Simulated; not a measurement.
# Mg2Cu4O6, PBE +U: a self-consistent calculation at fixed positions

Program: an electronic-structure code (development build), plane waves with its own PAW datasets. The cell matches entry 2002199 of the Crystallography Open Database, at 1.022 times its volume per atom.

## Input

Lengths are in Å, energies in eV and positions fractional. Keys for the starting density, mixing and convergence are left out.

```yaml
crystal:
  lattice:
    - [4.02972421, 0.0, 0.0]
    - [0.0, 9.41948035, 0.0]
    - [0.0, 0.0, 3.21370506]
  atoms:
    - { symbol: Mg, position: [0.25, 0.25, 0.369] }
    - { symbol: Mg, position: [0.75, 0.75, 0.631] }
    - { symbol: Cu, position: [0.75, 0.086, 0.82] }
    - { symbol: Cu, position: [0.75, 0.414, 0.82] }
    - { symbol: Cu, position: [0.25, 0.914, 0.18] }
    - { symbol: Cu, position: [0.25, 0.586, 0.18] }
    - { symbol: O, position: [0.75, 0.25, 0.453] }
    - { symbol: O, position: [0.25, 0.75, 0.547] }
    - { symbol: O, position: [0.25, 0.094, 0.869] }
    - { symbol: O, position: [0.25, 0.406, 0.869] }
    - { symbol: O, position: [0.75, 0.906, 0.131] }
    - { symbol: O, position: [0.75, 0.594, 0.131] }
kpoints:
  mp_grid: { grid: [5, 2, 6], shift: [0.5, 0.0, 0.0] }
magnetization:
  spin_polarized: true
scf:
  occupations: { method: fermi_dirac }
hamiltonian:
  pseudopotentials: { kind: paw }
  xc: pbe
  hubbard:
    projectors: all-electron-ortho-atomic
    sites: [{ species: Cu, l: d, u_eff: 5.54 }]
basis:
  ecutwfc: 420
```

## Result

- Free energy: -33748.5780 eV per cell, -2812.3815 eV per atom (its zero depends on the PAW datasets)
- Energy extrapolated to zero smearing: -33748.5629 eV per cell
- Valence electrons: 132
- k-points at the start of the run: 24
- Spin: collinear
- Total spin moment of the cell: about -3.9 μB

Electrons near each atom are the smooth valence density's integral over a sphere (radii in Å: Mg 1.40, Cu 1.40, O 0.95). The spheres may overlap, only waves up to 11 Å⁻¹ are summed, and the values aren't ionic charges. The spin moments are the program's own, from other spheres that don't overlap.

| Atom | Electrons | Spin moment, μB |
|---|---|---|
| Mg 1 | 9.56 | 0.00 |
| Mg 2 | 9.56 | 0.00 |
| Cu 3 | 18.87 | -0.63 |
| Cu 4 | 18.87 | -0.63 |
| Cu 5 | 18.87 | -0.63 |
| Cu 6 | 18.87 | -0.63 |
| O 7 | 5.74 | -0.18 |
| O 8 | 5.74 | -0.18 |
| O 9 | 5.70 | -0.21 |
| O 10 | 5.70 | -0.21 |
| O 11 | 5.70 | -0.21 |
| O 12 | 5.70 | -0.21 |

Long-wave Fourier components of the smooth valence density, as its integral over the cell times exp(-iG·r), in electrons:

| h k l | d, Å | Re | Im |
|---|---|---|---|
| 0 2 0 | 4.710 | 12.1 | 0.00 |
| 1 1 0 | 3.705 | 15.6 | 0.00 |
| 1 -1 0 | 3.705 | -15.6 | 0.00 |
| 0 0 1 | 3.214 | 19.1 | 0.00 |
| 0 1 1 | 3.042 | 21.3 | 0.00 |
| 0 1 -1 | 3.042 | -21.3 | 0.00 |
| 0 2 1 | 2.655 | 32.1 | 0.00 |
| 0 2 -1 | 2.655 | 32.1 | 0.00 |
| 1 0 1 | 2.513 | -43.7 | 0.00 |
| 1 0 -1 | 2.513 | 43.7 | 0.00 |
| 1 3 0 | 2.477 | 42.5 | 0.00 |
| 1 -3 0 | 2.477 | -42.5 | 0.00 |
| 1 1 1 | 2.428 | 7.12 | 0.00 |
| 1 1 -1 | 2.428 | 7.12 | 0.00 |

This state isn't known to be the ground state.
